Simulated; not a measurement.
# Ni8Si8, a composed functional: a self-consistent calculation at fixed positions

Program: an electronic-structure code (development build), plane waves with its own PAW datasets. The cell is a slab in vacuum. It was generated, and needn't be a real material.

## Input

Lengths are in Å, energies in eV and positions fractional. Keys for the starting density, mixing and convergence are left out.

```yaml
crystal:
  lattice:
    - [6.202254, 0.0, 0.0]
    - [-0.12401, -7.216832, 0.0]
    - [0.0, 0.0, 21.03841535]
  atoms:
    - { symbol: Ni, position: [0.895725, 0.875157, 0.54891602] }
    - { symbol: Ni, position: [0.111592, 0.37049, 0.44793418] }
    - { symbol: Ni, position: [0.604518, 0.135878, 0.430863] }
    - { symbol: Ni, position: [0.376494, 0.631079, 0.57185983] }
    - { symbol: Ni, position: [0.106836, 0.116948, 0.55836541] }
    - { symbol: Ni, position: [0.878175, 0.60674, 0.42543551] }
    - { symbol: Ni, position: [0.381212, 0.874689, 0.44338126] }
    - { symbol: Ni, position: [0.624892, 0.359217, 0.5492604] }
    - { symbol: Si, position: [0.91674, 0.130214, 0.47824294] }
    - { symbol: Si, position: [0.102582, 0.615384, 0.51834877] }
    - { symbol: Si, position: [0.590221, 0.913297, 0.59597718] }
    - { symbol: Si, position: [0.405553, 0.394271, 0.40402283] }
    - { symbol: Si, position: [0.066389, 0.913194, 0.40429701] }
    - { symbol: Si, position: [0.91684, 0.401526, 0.58745356] }
    - { symbol: Si, position: [0.441093, 0.131051, 0.52380022] }
    - { symbol: Si, position: [0.576142, 0.60099, 0.47844445] }
kpoints:
  mp_grid: { grid: [3, 3, 1], shift: [0.5, 0.5, 0.0] }
magnetization:
  spin_polarized: false
scf:
  occupations: { method: fermi_dirac }
  lower_state_search: "off"
hamiltonian:
  pseudopotentials: { kind: paw }
  xc: { exchange: r2scan, correlation: pbesol }
efield:
  axis: 3
  dipole_correction: true
basis:
  ecutwfc: 500
```

## Result

- Free energy: -51914.6044 eV per cell, -3244.6628 eV per atom (its zero depends on the PAW datasets)
- Energy extrapolated to zero smearing: -51914.4876 eV per cell
- Valence electrons: 176
- k-points at the start of the run: 5
- Spin: not polarised

Electrons near each atom are the smooth valence density's integral over a sphere (radii in Å: Ni 1.38, Si 1.40). The spheres may overlap, only waves up to 11 Å⁻¹ are summed, and the values aren't ionic charges.

| Atom | Electrons |
|---|---|
| Ni 1 | 17.87 |
| Ni 2 | 18.03 |
| Ni 3 | 17.84 |
| Ni 4 | 17.73 |
| Ni 5 | 17.98 |
| Ni 6 | 17.63 |
| Ni 7 | 17.66 |
| Ni 8 | 18.12 |
| Si 9 | 4.01 |
| Si 10 | 3.78 |
| Si 11 | 3.24 |
| Si 12 | 3.45 |
| Si 13 | 3.23 |
| Si 14 | 3.50 |
| Si 15 | 3.94 |
| Si 16 | 3.57 |

Long-wave Fourier components of the smooth valence density, as its integral over the cell times exp(-iG·r), in electrons:

| h k l | d, Å | Re | Im |
|---|---|---|---|
| 0 0 1 | 21.038 | -161 | -2.70 |
| 0 0 2 | 10.519 | 121 | 4.05 |
| 0 1 0 | 7.217 | 0.26 | -3.84 |
| 0 0 3 | 7.013 | -66.0 | -3.26 |
| 0 1 1 | 6.826 | -2.13 | 5.11 |
| 0 1 -1 | 6.826 | 0.83 | 3.33 |
| 1 0 0 | 6.201 | 1.76 | -0.26 |
| 0 1 2 | 5.951 | 4.10 | -6.85 |
| 0 1 -2 | 5.951 | -0.74 | -3.43 |
| 1 0 1 | 5.948 | -0.34 | 0.21 |
| 1 0 -1 | 5.948 | -3.80 | 0.47 |
| 1 0 2 | 5.342 | 0.10 | -0.87 |
| 1 0 -2 | 5.342 | 5.64 | -0.22 |
| 0 0 4 | 5.260 | 9.64 | 0.38 |

This state isn't known to be the ground state.
